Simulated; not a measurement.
# AlO2Cu, PBE +U: a self-consistent calculation at fixed positions

Program: an electronic-structure code (development build), plane waves with its own PAW datasets. The cell is strained, with displaced atoms. It was generated, and needn't be a real material.

## Input

Lengths are in Å, energies in eV and positions fractional. Keys for the starting density, mixing and convergence are left out.

```yaml
crystal:
  lattice:
    - [-0.080822, -1.464394, 2.407808]
    - [0.679025, -1.224532, -2.39026]
    - [5.113222, 1.404034, 2.303976]
  atoms:
    - { symbol: Al, position: [0.44102, 0.449909, 0.510041] }
    - { symbol: O, position: [0.864394, 0.056347, 0.371269] }
    - { symbol: O, position: [0.147968, 0.898043, 0.627669] }
    - { symbol: Cu, position: [0.948022, 0.968076, 0.993693] }
kpoints:
  mp_grid: { grid: [7, 8, 3], shift: [0.0, 0.0, 0.0] }
magnetization:
  spin_polarized: true
scf:
  occupations: { method: fermi_dirac, width: 0.0789 }
hamiltonian:
  pseudopotentials: { kind: paw }
  xc: pbe
  hubbard:
    projectors: all-electron-ortho-atomic
    sites: [{ species: Cu, l: d, u_eff: 2.32 }]
    double_counting: amf
basis:
  ecutwfc: 420
```

## Result

- Free energy: -8297.4653 eV per cell, -2074.3663 eV per atom (its zero depends on the PAW datasets)
- Energy extrapolated to zero smearing: -8297.4652 eV per cell
- Valence electrons: 34
- k-points at the start of the run: 85
- Spin: collinear, with every site's spin moment under 0.01 μB

Electrons near each atom are the smooth valence density's integral over a sphere (radii in Å: Al 1.40, O 0.95, Cu 1.40). The spheres may overlap, only waves up to 11 Å⁻¹ are summed, and the values aren't ionic charges.

| Atom | Electrons |
|---|---|
| Al 1 | 6.47 |
| O 2 | 5.99 |
| O 3 | 6.05 |
| Cu 4 | 18.38 |

Eigenvalues of the Hubbard occupation matrices (spin up; spin down):

- Cu 4 3d: 0.88 0.99 0.99 1.00 1.00; 0.88 0.99 0.99 1.00 1.00

Long-wave Fourier components of the smooth valence density, as the integral over the cell of the density times exp(-iG·r), in electrons:

| h k l | d, Å | Re | Im |
|---|---|---|---|
| 0 0 1 | 5.601 | 7.79 | 0.75 |
| 0 0 2 | 2.801 | 14.1 | 1.09 |
| 1 0 0 | 2.410 | 17.0 | 3.86 |
| 1 -1 1 | 2.392 | 16.9 | 1.32 |
| 1 -1 0 | 2.358 | 14.1 | 1.34 |
| 0 1 0 | 2.344 | 18.9 | 3.42 |
| 0 1 -1 | 2.300 | 10.5 | 1.76 |
| 1 0 1 | 2.283 | 12.6 | 4.49 |
| 1 0 -1 | 2.151 | 4.74 | 3.73 |
| 1 -1 2 | 2.070 | 5.09 | 3.54 |
| 0 1 1 | 2.047 | 5.18 | 1.91 |
| 1 -1 -1 | 2.005 | 6.29 | 1.95 |
| 0 1 -2 | 1.962 | 8.20 | 0.99 |
| 1 0 2 | 1.905 | 5.51 | 4.50 |

This state isn't known to be the ground state.
